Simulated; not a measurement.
# Na3SO4F, a composed functional: a self-consistent calculation at fixed positions

Program: an electronic-structure code (development build), plane waves with its own PAW datasets. The cell is a known structure type with other elements put in, at an estimated volume, with no exact symmetry. It was generated, and needn't be a real material.

## Input

Lengths are in Å, energies in eV and positions fractional. Keys for the starting density, mixing and convergence are left out.

```yaml
crystal:
  lattice:
    - [4.97863266, 0.12653553, -0.04074677]
    - [-0.029913, 4.83816158, 0.11064581]
    - [-0.20119341, -0.05169919, 4.67995228]
  atoms:
    - { symbol: Na, position: [0.533677, 0.498265, 0.992966] }
    - { symbol: Na, position: [0.997771, 0.50552, 0.476183] }
    - { symbol: Na, position: [0.474117, 0.017193, 0.498078] }
    - { symbol: S, position: [0.493434, 0.500619, 0.527694] }
    - { symbol: O, position: [0.325291, 0.328085, 0.313359] }
    - { symbol: O, position: [0.666576, 0.667235, 0.332505] }
    - { symbol: O, position: [0.330102, 0.699871, 0.663934] }
    - { symbol: O, position: [0.656401, 0.323723, 0.668114] }
    - { symbol: F, position: [0.987702, 0.00779, 0.998615] }
kpoints:
  mp_grid: { grid: [4, 4, 4], shift: [0.0, 0.0, 0.0] }
magnetization:
  spin_polarized: false
scf:
  occupations: { method: fermi_dirac }
  lower_state_search: "off"
hamiltonian:
  pseudopotentials: { kind: paw }
  xc: { exchange: rpw86, correlation: pbe }
basis:
  ecutwfc: 420
```

## Result

- Free energy: -8505.2273 eV per cell, -945.0253 eV per atom (its zero depends on the PAW datasets)
- Energy extrapolated to zero smearing: -8505.2273 eV per cell
- Valence electrons: 64
- k-points at the start of the run: 36
- Spin: not polarised

Electrons near each atom are the smooth valence density's integral over a sphere (radii in Å: Na 1.40, S 1.32, O 0.95, F 0.96). The spheres may overlap, only waves up to 11 Å⁻¹ are summed, and the values aren't ionic charges.

| Atom | Electrons |
|---|---|
| Na 1 | 9.70 |
| Na 2 | 9.19 |
| Na 3 | 9.76 |
| S 4 | 11.23 |
| O 5 | 5.99 |
| O 6 | 6.03 |
| O 7 | 6.10 |
| O 8 | 6.31 |
| F 9 | 6.62 |

Long-wave Fourier components of the smooth valence density, as its integral over the cell times exp(-iG·r), in electrons:

| h k l | d, Å | Re | Im |
|---|---|---|---|
| 1 0 0 | 4.973 | -15.8 | 0.45 |
| 0 1 0 | 4.838 | -14.4 | -0.69 |
| 0 0 1 | 4.678 | -15.0 | -0.69 |
| 1 1 0 | 3.502 | 6.14 | -1.87 |
| 1 0 -1 | 3.499 | 6.91 | 4.76 |
| 1 -1 0 | 3.434 | 5.95 | -3.43 |
| 0 1 1 | 3.385 | 5.18 | 0.77 |
| 0 1 -1 | 3.341 | 5.94 | -1.82 |
| 1 0 1 | 3.323 | 6.08 | 1.01 |
| 1 1 -1 | 2.841 | 20.2 | -13.9 |
| 1 -1 -1 | 2.830 | 20.4 | 12.0 |
| 1 1 1 | 2.768 | 20.6 | 12.9 |
| 1 -1 1 | 2.711 | 21.4 | -8.83 |
| 2 0 0 | 2.486 | 16.2 | -0.10 |

This state isn't known to be the ground state.
